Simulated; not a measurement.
# WBr6Cd2, a composed functional: a self-consistent calculation at fixed positions

Program: an electronic-structure code (development build), plane waves with its own PAW datasets. The cell is a known structure type with other elements put in, then strained and with its atoms displaced. It was generated, and needn't be a real material.

## Input

Lengths are in Å, energies in eV and positions fractional. Keys for the starting density, mixing and convergence are left out.

```yaml
crystal:
  lattice:
    - [-0.042158, 5.201842, 5.203629]
    - [5.16633, -0.017097, 5.178569]
    - [5.153276, 5.163728, -0.004043]
  atoms:
    - { symbol: W, position: [0.002544, 0.016466, 0.006882] }
    - { symbol: Br, position: [0.753064, 0.246831, 0.241994] }
    - { symbol: Br, position: [0.251748, 0.730527, 0.241323] }
    - { symbol: Br, position: [0.242424, 0.742419, 0.786405] }
    - { symbol: Br, position: [0.755717, 0.237437, 0.768209] }
    - { symbol: Br, position: [0.249549, 0.236336, 0.765335] }
    - { symbol: Br, position: [0.751872, 0.774021, 0.22288] }
    - { symbol: Cd, position: [0.252171, 0.254666, 0.239699] }
    - { symbol: Cd, position: [0.746712, 0.760197, 0.750032] }
kpoints:
  mp_grid: { grid: [2, 2, 2], shift: [0, 0, 0] }
magnetization:
  spin_polarized: false
scf:
  occupations: { method: fermi_dirac }
hamiltonian:
  pseudopotentials: { kind: paw }
  xc: { exchange: pbesol, correlation: pbesol, exx: { coeff: 0.331 } }
basis:
  ecutwfc: 420
```

## Result

The hybrid ran on the mesh above. Its free energy and density were then corrected to a 3×3×3 mesh, by adding the change that a PBEsol run showed between the two meshes.

- Free energy: -43270.6329 eV per cell, -4807.8481 eV per atom (its zero depends on the PAW datasets)
- Valence electrons: 96
- k-points at the start of the run: 8
- Spin: not polarised

Electrons near each atom are the smooth valence density's integral over a sphere (radii in Å: W 1.40, Br 1.40, Cd 1.40). The spheres may overlap, only waves up to 11 Å⁻¹ are summed, and the values aren't ionic charges.

| Atom | Electrons |
|---|---|
| W 1 | 12.24 |
| Br 2 | 6.12 |
| Br 3 | 6.07 |
| Br 4 | 6.08 |
| Br 5 | 6.08 |
| Br 6 | 6.12 |
| Br 7 | 6.07 |
| Cd 8 | 18.45 |
| Cd 9 | 18.45 |

Long-wave Fourier components of the smooth valence density, as its integral over the cell times exp(-iG·r), in electrons:

| h k l | d, Å | Re | Im |
|---|---|---|---|
| 1 0 0 | 6.032 | 11.5 | -0.17 |
| 0 1 0 | 5.993 | 13.0 | -1.14 |
| 0 0 1 | 5.973 | 16.6 | -0.56 |
| 1 1 1 | 5.967 | 12.5 | -1.68 |
| 1 1 0 | 5.193 | -13.1 | 1.87 |
| 1 0 1 | 5.191 | -13.2 | -1.74 |
| 0 1 1 | 5.181 | -13.2 | 0.26 |
| 1 -1 0 | 3.687 | 30.9 | 3.64 |
| 2 1 1 | 3.679 | 30.9 | -2.15 |
| 1 0 -1 | 3.678 | 31.2 | -1.05 |
| 0 1 -1 | 3.664 | 31.1 | -2.49 |
| 1 2 1 | 3.657 | 30.5 | -2.66 |
| 1 1 2 | 3.648 | 31.1 | -0.03 |
| 2 0 1 | 3.144 | 5.72 | -0.49 |

This state isn't known to be the ground state.
